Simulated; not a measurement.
# CrNi2, PBE with spin-orbit coupling: a self-consistent calculation at fixed positions

Program: an electronic-structure code (development build), plane waves with its own PAW datasets. The cell is a known structure type with other elements put in, then strained and with its atoms displaced. It was generated, and needn't be a real material.

## Input

Lengths are in Å, energies in eV and positions fractional. Keys for the starting density, mixing and convergence are left out.

```yaml
crystal:
  lattice:
    - [0.009796, 0.0156, 3.55921]
    - [2.554217, 0.005537, 0.007063]
    - [1.280478, 3.832507, -1.75928]
  atoms:
    - { symbol: Cr, position: [0.968837, 0.974616, 0.991241], spin: 3, spin_axis: [0.29055, 0.86962, -0.39919] }
    - { symbol: Ni, position: [0.352667, 0.657922, 0.682216], spin: 2, spin_axis: [0.29055, 0.86962, -0.39919] }
    - { symbol: Ni, position: [0.661918, 0.386091, 0.346928], spin: 2, spin_axis: [0.29055, 0.86962, -0.39919] }
kpoints:
  mp_grid: { grid: [6, 7, 5], shift: [0.5, 0.5, 0.5] }
magnetization:
  noncollinear: true
  spin_orbit: true
scf:
  occupations: { method: gaussian, width: 0.0953 }
hamiltonian:
  pseudopotentials: { kind: paw_fr }
  xc: pbe
basis:
  ecutwfc: 420
```

## Result

- Free energy: -15057.7537 eV per cell, -5019.2512 eV per atom (its zero depends on the PAW datasets)
- Energy extrapolated to zero smearing: -15057.7458 eV per cell
- Valence electrons: 50
- k-points at the start of the run: 210
- Spin: spinor wavefunctions
- Total spin moment of the cell: about (0.0, 0.0, 0.0) μB

Electrons near each atom are the smooth valence density's integral over a sphere (radii in Å: Cr 1.40, Ni 1.38). The spheres may overlap, only waves up to 11 Å⁻¹ are summed, and the values aren't ionic charges. The spin moments are the program's own, under a smooth weight round each atom that overlaps its neighbours', so an atom can show some of a neighbour's spin and they needn't add up to the total.

| Atom | Electrons | Spin moment (x, y, z), μB |
|---|---|---|
| Cr 1 | 13.67 | 0.00, 0.01, 0.00 |
| Ni 2 | 18.00 | 0.00, 0.00, 0.00 |
| Ni 3 | 17.94 | 0.00, 0.00, 0.00 |

Long-wave Fourier components of the smooth valence density, as its integral over the cell times exp(-iG·r), in electrons:

| h k l | d, Å | Re | Im |
|---|---|---|---|
| 0 0 1 | 3.837 | -4.03 | 1.96 |
| 1 0 0 | 3.240 | -6.24 | 2.66 |
| 1 0 -1 | 3.218 | -2.61 | 0.82 |
| 0 1 1 | 2.427 | -0.03 | 3.51 |
| 0 1 0 | 2.420 | -7.89 | 3.43 |
| 1 0 1 | 2.086 | 27.9 | -1.25 |
| 1 1 0 | 2.080 | 27.4 | -1.56 |
| 1 -1 -1 | 2.070 | 27.1 | 3.66 |
| 1 0 -2 | 2.069 | 28.0 | 3.51 |
| 0 0 2 | 1.919 | -3.91 | 2.59 |
| 1 1 1 | 1.836 | -5.63 | 5.49 |
| 1 -1 0 | 1.823 | 1.03 | -0.23 |
| 1 1 -1 | 1.822 | -1.86 | 2.42 |
| 1 -1 -2 | 1.820 | -7.15 | -4.11 |

This state isn't known to be the ground state.
